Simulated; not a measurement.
# HfS3SeMo2, r2SCAN with spin-orbit coupling: a self-consistent calculation at fixed positions

Program: an electronic-structure code (development build), plane waves with its own PAW datasets. The cell is a crystal's, with a point defect. It was generated, and needn't be a real material.

## Input

Lengths are in Å, energies in eV and positions fractional. Keys for the starting density, mixing and convergence are left out.

```yaml
crystal:
  lattice:
    - [0.095707, 3.486976, -0.030238]
    - [3.800236, -1.683215, 5.559386]
    - [2.754496, 0.130893, -5.390603]
  atoms:
    - { symbol: Hf, position: [0.05, 0.015407, 0.993353] }
    - { symbol: S, position: [0.429728, 0.738144, 0.03711] }
    - { symbol: Se, position: [0.6701, 0.261484, 0.946651] }
    - { symbol: S, position: [0.106789, 0.239142, 0.471064] }
    - { symbol: S, position: [0.810938, 0.806213, 0.561533] }
    - { symbol: Mo, position: [0.294013, 0.494381, 0.306424], spin: 2, spin_axis: [0.45491, 0.02162, -0.89027] }
    - { symbol: Mo, position: [0.792621, 0.46022, 0.670462], spin: -2, spin_axis: [0.45491, 0.02162, -0.89027] }
kpoints:
  mp_grid: { grid: [5, 3, 4], shift: [0.5, 0.5, 0.5] }
magnetization:
  noncollinear: true
  spin_orbit: true
scf:
  occupations: { method: fermi_dirac, width: 0.043 }
hamiltonian:
  pseudopotentials: { kind: paw_fr }
  xc: r2scan
total_charge: -2
basis:
  ecutwfc: 500
```

## Result

- Free energy: -33796.4912 eV per cell, -4828.0702 eV per atom (its zero depends on the PAW datasets)
- Energy extrapolated to zero smearing: -33796.4759 eV per cell
- Valence electrons: 90
- k-points at the start of the run: 60
- Spin: spinor wavefunctions
- Total spin moment of the cell: about (-0.6, 0.0, 1.3) μB

Electrons near each atom are the smooth valence density's integral over a sphere (radii in Å: Hf 1.40, S 1.32, Se 1.40, Mo 1.40). The spheres may overlap, only waves up to 11 Å⁻¹ are summed, and the values aren't ionic charges. The spin moments are the program's own, under a smooth weight round each atom that overlaps its neighbours', so an atom can show some of a neighbour's spin and they needn't add up to the total.

| Atom | Electrons | Spin moment (x, y, z), μB |
|---|---|---|
| Hf 1 | 24.55 | -0.02, 0.00, 0.04 |
| S 2 | 5.57 | -0.01, 0.00, 0.01 |
| Se 3 | 15.66 | -0.01, 0.00, 0.02 |
| S 4 | 6.27 | -0.03, 0.00, 0.05 |
| S 5 | 5.70 | -0.02, 0.00, 0.03 |
| Mo 6 | 13.01 | -0.19, -0.01, 0.38 |
| Mo 7 | 13.34 | -0.23, -0.01, 0.46 |

Long-wave Fourier components of the smooth valence density, as its integral over the cell times exp(-iG·r), in electrons:

| h k l | d, Å | Re | Im |
|---|---|---|---|
| 0 1 0 | 5.946 | 0.29 | -15.3 |
| 0 1 -1 | 5.452 | 23.4 | -11.1 |
| 0 0 1 | 5.330 | 21.8 | 4.66 |
| 1 0 0 | 3.381 | 13.0 | 4.13 |
| 0 2 -1 | 3.358 | 7.28 | -2.19 |
| 1 -1 0 | 3.304 | 10.8 | -4.51 |
| 0 1 1 | 3.273 | 27.5 | -6.57 |
| 1 -1 1 | 3.075 | 20.6 | -15.4 |
| 0 1 -2 | 3.024 | 18.0 | -9.17 |
| 0 2 0 | 2.973 | 13.5 | 3.61 |
| 1 0 -1 | 2.963 | 23.9 | -2.38 |
| 1 0 1 | 2.758 | -10.3 | 3.96 |
| 0 2 -2 | 2.726 | -8.64 | 0.35 |
| 1 -2 1 | 2.706 | 16.8 | 0.71 |

This state isn't known to be the ground state.
